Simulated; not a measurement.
# Se4Sb3Ag2RhMn, PBE +U: a self-consistent calculation at fixed positions

Program: an electronic-structure code (development build), plane waves with its own PAW datasets. The cell is a stack of two films. It was generated, and needn't be a real material.

## Input

Lengths are in Å, energies in eV and positions fractional. Keys for the starting density, mixing and convergence are left out.

```yaml
crystal:
  lattice:
    - [4.031396, 0.011522, -0.033687]
    - [0.017868, 6.136719, -0.284145]
    - [-0.069326, -0.377075, 8.663232]
  atoms:
    - { symbol: Se, position: [0.113632, 0.778961, 0.279871] }
    - { symbol: Se, position: [0.143584, 0.730474, 0.647874] }
    - { symbol: Sb, position: [0.62184, 0.511856, 0.288616] }
    - { symbol: Sb, position: [0.635979, 0.523346, 0.645857] }
    - { symbol: Ag, position: [0.128645, 0.434557, 0.100528] }
    - { symbol: Ag, position: [0.128402, 0.436296, 0.458302] }
    - { symbol: Se, position: [0.629697, 0.19061, 0.095248] }
    - { symbol: Se, position: [0.645171, 0.185282, 0.457454] }
    - { symbol: Sb, position: [0.378319, 0.149862, 0.86353] }
    - { symbol: Rh, position: [0.867549, 0.410942, 0.869109], spin: 1.0 }
    - { symbol: Mn, position: [0.346944, 0.656954, 0.868325], spin: -4.5 }
kpoints:
  mp_grid: { grid: [5, 3, 2], shift: [0.0, 0.0, 0.5] }
magnetization:
  spin_polarized: true
scf:
  occupations: { method: methfessel_paxton, width: 0.2343 }
  lower_state_search: "off"
hamiltonian:
  pseudopotentials: { kind: paw }
  xc: pbe
  hubbard: { projectors: atomic, sites: [{ species: Mn, l: d, u_eff: 4.52 }] }
basis:
  ecutwfc: 420
```

## Result

- Free energy: -66795.3205 eV per cell, -6072.3019 eV per atom (its zero depends on the PAW datasets)
- Energy extrapolated to zero smearing: -66795.3199 eV per cell
- Valence electrons: 179
- k-points at the start of the run: 15
- Spin: collinear
- Total spin moment of the cell: about -3.9 μB

Electrons near each atom are the smooth valence density's integral over a sphere (radii in Å: Se 1.40, Sb 1.40, Ag 1.40, Rh 1.40, Mn 1.40). The spheres may overlap, only waves up to 11 Å⁻¹ are summed, and the values aren't ionic charges. The spin moments are the program's own, from other spheres that don't overlap.

| Atom | Electrons | Spin moment, μB |
|---|---|---|
| Se 1 | 15.14 | 0.01 |
| Se 2 | 15.78 | 0.01 |
| Sb 3 | 13.63 | 0.00 |
| Sb 4 | 14.00 | 0.01 |
| Ag 5 | 18.86 | 0.01 |
| Ag 6 | 18.79 | 0.00 |
| Se 7 | 15.59 | -0.01 |
| Se 8 | 15.23 | 0.01 |
| Sb 9 | 13.52 | 0.01 |
| Rh 10 | 17.08 | -0.04 |
| Mn 11 | 14.82 | -3.47 |

Eigenvalues of the Hubbard occupation matrices (spin up; spin down):

- Mn 11 3d: 0.10 0.11 0.17 0.21 0.51; 0.95 0.98 0.98 0.99 0.99

Long-wave Fourier components of the smooth valence density, as its integral over the cell times exp(-iG·r), in electrons:

| h k l | d, Å | Re | Im |
|---|---|---|---|
| 0 0 1 | 8.636 | 1.00 | -0.26 |
| 0 1 0 | 6.119 | -57.6 | -15.9 |
| 0 1 -1 | 5.218 | 12.7 | -11.9 |
| 0 1 1 | 4.794 | -5.60 | -15.6 |
| 0 0 2 | 4.318 | 1.49 | 11.2 |
| 1 0 0 | 4.031 | 0.82 | -12.5 |
| 0 1 -2 | 3.687 | -5.12 | -35.6 |
| 1 0 -1 | 3.675 | -10.1 | 2.79 |
| 1 0 1 | 3.631 | -0.28 | -11.4 |
| 0 1 2 | 3.388 | 6.38 | -33.2 |
| 1 1 0 | 3.373 | 14.0 | 21.5 |
| 1 -1 0 | 3.359 | -46.8 | -12.8 |
| 1 1 -1 | 3.211 | -30.6 | -9.65 |
| 1 -1 1 | 3.169 | -2.31 | 5.64 |

This state isn't known to be the ground state.
